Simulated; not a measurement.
# K, PBE: a self-consistent calculation at fixed positions

Program: an electronic-structure code (development build), plane waves with its own PAW datasets. The system is an isolated atom, molecule or cluster in a periodic box.

## Input

Lengths are in Å, energies in eV and positions fractional. Keys for the starting density, mixing and convergence are left out.

```yaml
crystal:
  lattice:
    - [7.502607, 0.0, 0.0]
    - [0.0, 7.502607, 0.0]
    - [0.0, 0.0, 7.502607]
  atoms:
    - { symbol: K, position: [0.5, 0.5, 0.5], spin: 1.0 }
kpoints:
  mp_grid: { grid: [1, 1, 1], shift: [0.0, 0.0, 0.0] }
magnetization:
  spin_polarized: true
scf:
  occupations: { method: gaussian, width: 0.0129 }
hamiltonian:
  pseudopotentials: { kind: paw }
  xc: pbe
basis:
  ecutwfc: 420
```

## Result

- Free energy: -1537.3626 eV per cell, -1537.3626 eV per atom (its zero depends on the PAW datasets)
- Energy extrapolated to zero smearing: -1537.3626 eV per cell
- Valence electrons: 9
- k-points at the start of the run: 1
- Spin: collinear
- Total spin moment of the cell: about 1.0 μB

Electrons near each atom are the smooth valence density's integral over a sphere (radii in Å: K 1.40). The spheres may overlap, only waves up to 11 Å⁻¹ are summed, and the values aren't ionic charges. The spin moments are the program's own, from other spheres that don't overlap.

| Atom | Electrons | Spin moment, μB |
|---|---|---|
| K 1 | 7.77 | 0.70 |

Long-wave Fourier components of the smooth valence density, as its integral over the cell times exp(-iG·r), in electrons:

| h k l | d, Å | Re | Im |
|---|---|---|---|
| 0 0 1 | 7.503 | -7.72 | 0.00 |
| 0 1 0 | 7.503 | -7.72 | 0.00 |
| 1 0 0 | 7.503 | -7.72 | 0.00 |
| 0 1 1 | 5.305 | 6.97 | 0.00 |
| 0 1 -1 | 5.305 | 6.97 | 0.00 |
| 1 0 1 | 5.305 | 6.97 | 0.00 |
| 1 0 -1 | 5.305 | 6.97 | 0.00 |
| 1 1 0 | 5.305 | 6.97 | 0.00 |
| 1 -1 0 | 5.305 | 6.97 | 0.00 |
| 1 1 1 | 4.332 | -6.42 | 0.00 |
| 1 1 -1 | 4.332 | -6.42 | 0.00 |
| 1 -1 1 | 4.332 | -6.42 | 0.00 |
| 1 -1 -1 | 4.332 | -6.42 | 0.00 |
| 0 0 2 | 3.751 | 5.97 | 0.00 |

This state isn't known to be the ground state.
